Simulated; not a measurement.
# Cs, HSE06: a self-consistent calculation at fixed positions

Program: an electronic-structure code (development build), plane waves with its own PAW datasets. The cell matches entry 9011010 of the Crystallography Open Database, at 1.019 times its volume per atom.

## Input

Lengths are in Å, energies in eV and positions fractional. Keys for the starting density, mixing and convergence are left out.

```yaml
crystal:
  lattice:
    - [-3.041214, 3.041214, 3.041214]
    - [3.041214, -3.041214, 3.041214]
    - [3.041214, 3.041214, -3.041214]
  atoms:
    - { symbol: Cs, position: [0.0, 0.0, 0.0] }
kpoints:
  mp_grid: { grid: [3, 3, 3], shift: [0, 0, 0] }
magnetization:
  spin_polarized: false
scf:
  occupations: { method: fermi_dirac, width: 0.0586 }
hamiltonian:
  pseudopotentials: { kind: paw }
  xc: hse06
basis:
  ecutwfc: 420
```

## Result

The hybrid ran on the mesh above. Its free energy and density were then corrected to a 4×4×4 mesh, by adding the change that a PBE run showed between the two meshes.

- Free energy: -5675.7169 eV per cell, -5675.7169 eV per atom (its zero depends on the PAW datasets)
- Valence electrons: 9
- k-points at the start of the run: 4
- Spin: not polarised

Electrons near each atom are the smooth valence density's integral over a sphere (radii in Å: Cs 1.40). The spheres may overlap, only waves up to 11 Å⁻¹ are summed, and the values aren't ionic charges.

| Atom | Electrons |
|---|---|
| Cs 1 | 6.66 |

Long-wave Fourier components of the smooth valence density, as its integral over the cell times exp(-iG·r), in electrons:

| h k l | d, Å | Re | Im |
|---|---|---|---|
| 1 0 -1 | 4.301 | 4.98 | 0.00 |
| 1 -1 0 | 4.301 | 4.98 | 0.00 |
| 0 0 1 | 4.301 | 4.98 | 0.00 |
| 0 1 0 | 4.301 | 4.98 | 0.00 |
| 0 1 -1 | 4.301 | 4.98 | 0.00 |
| 1 0 0 | 4.301 | 4.98 | 0.00 |
| 1 1 -1 | 3.041 | 3.10 | 0.00 |
| 1 -1 1 | 3.041 | 3.10 | 0.00 |
| 1 -1 -1 | 3.041 | 3.10 | 0.00 |
| 2 0 -1 | 2.483 | 1.85 | 0.00 |
| 2 -1 0 | 2.483 | 1.85 | 0.00 |
| 2 -1 -1 | 2.483 | 1.85 | 0.00 |
| 0 1 1 | 2.483 | 1.85 | 0.00 |
| 0 1 -2 | 2.483 | 1.85 | 0.00 |

This state isn't known to be the ground state.
